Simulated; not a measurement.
# HfCo2Sn, HSE06: a self-consistent calculation at fixed positions

Program: an electronic-structure code (development build), plane waves with its own PAW datasets. The cell is strained, with displaced atoms. It was generated, and needn't be a real material.

## Input

Lengths are in Å, energies in eV and positions fractional. Keys for the starting density, mixing and convergence are left out.

```yaml
crystal:
  lattice:
    - [-0.00252, 3.191219, 3.207989]
    - [3.207814, -0.001181, 3.206651]
    - [3.20778, 3.189847, -0.001147]
  atoms:
    - { symbol: Hf, position: [0.901029, 0.077988, 0.976493] }
    - { symbol: Co, position: [0.182603, 0.258855, 0.257154] }
    - { symbol: Co, position: [0.735978, 0.760242, 0.737361] }
    - { symbol: Sn, position: [0.526303, 0.541082, 0.418791] }
kpoints:
  mp_grid: { grid: [3, 3, 3], shift: [0, 0, 0] }
magnetization:
  spin_polarized: false
scf:
  occupations: { method: fermi_dirac }
hamiltonian:
  pseudopotentials: { kind: paw }
  xc: hse06
basis:
  ecutwfc: 420
```

## Result

The hybrid ran on the mesh above. Its free energy and density were then corrected to a 5×5×5 mesh, by adding the change that a PBE run showed between the two meshes.

- Free energy: -31997.1736 eV per cell, -7999.2934 eV per atom (its zero depends on the PAW datasets)
- Valence electrons: 74
- k-points at the start of the run: 14
- Spin: not polarised

Electrons near each atom are the smooth valence density's integral over a sphere (radii in Å: Hf 1.40, Co 1.39, Sn 1.40). The spheres may overlap, only waves up to 11 Å⁻¹ are summed, and the values aren't ionic charges.

| Atom | Electrons |
|---|---|
| Hf 1 | 23.99 |
| Co 2 | 16.79 |
| Co 3 | 16.78 |
| Sn 4 | 12.46 |

Long-wave Fourier components of the smooth valence density, as the integral over the cell of the density times exp(-iG·r), in electrons:

| h k l | d, Å | Re | Im |
|---|---|---|---|
| 1 0 0 | 3.700 | 11.0 | 14.2 |
| 0 1 0 | 3.698 | 8.10 | -6.79 |
| 0 0 1 | 3.698 | 9.26 | -1.81 |
| 1 1 1 | 3.696 | 6.25 | 3.91 |
| 0 1 1 | 3.209 | -0.84 | -2.82 |
| 1 1 0 | 3.208 | 0.46 | -6.24 |
| 1 0 1 | 3.191 | -4.10 | 8.49 |
| 1 0 -1 | 2.270 | 37.1 | 7.43 |
| 1 2 1 | 2.268 | 40.3 | -0.69 |
| 1 -1 0 | 2.264 | 32.1 | 19.5 |
| 2 1 1 | 2.262 | 32.8 | 19.6 |
| 0 1 -1 | 2.262 | 36.5 | -14.0 |
| 1 1 2 | 2.262 | 38.2 | 13.9 |
| 1 -1 -1 | 1.935 | -1.86 | 10.4 |

This state isn't known to be the ground state. Spin polarisation was switched off, and a magnetic state may lie much lower.
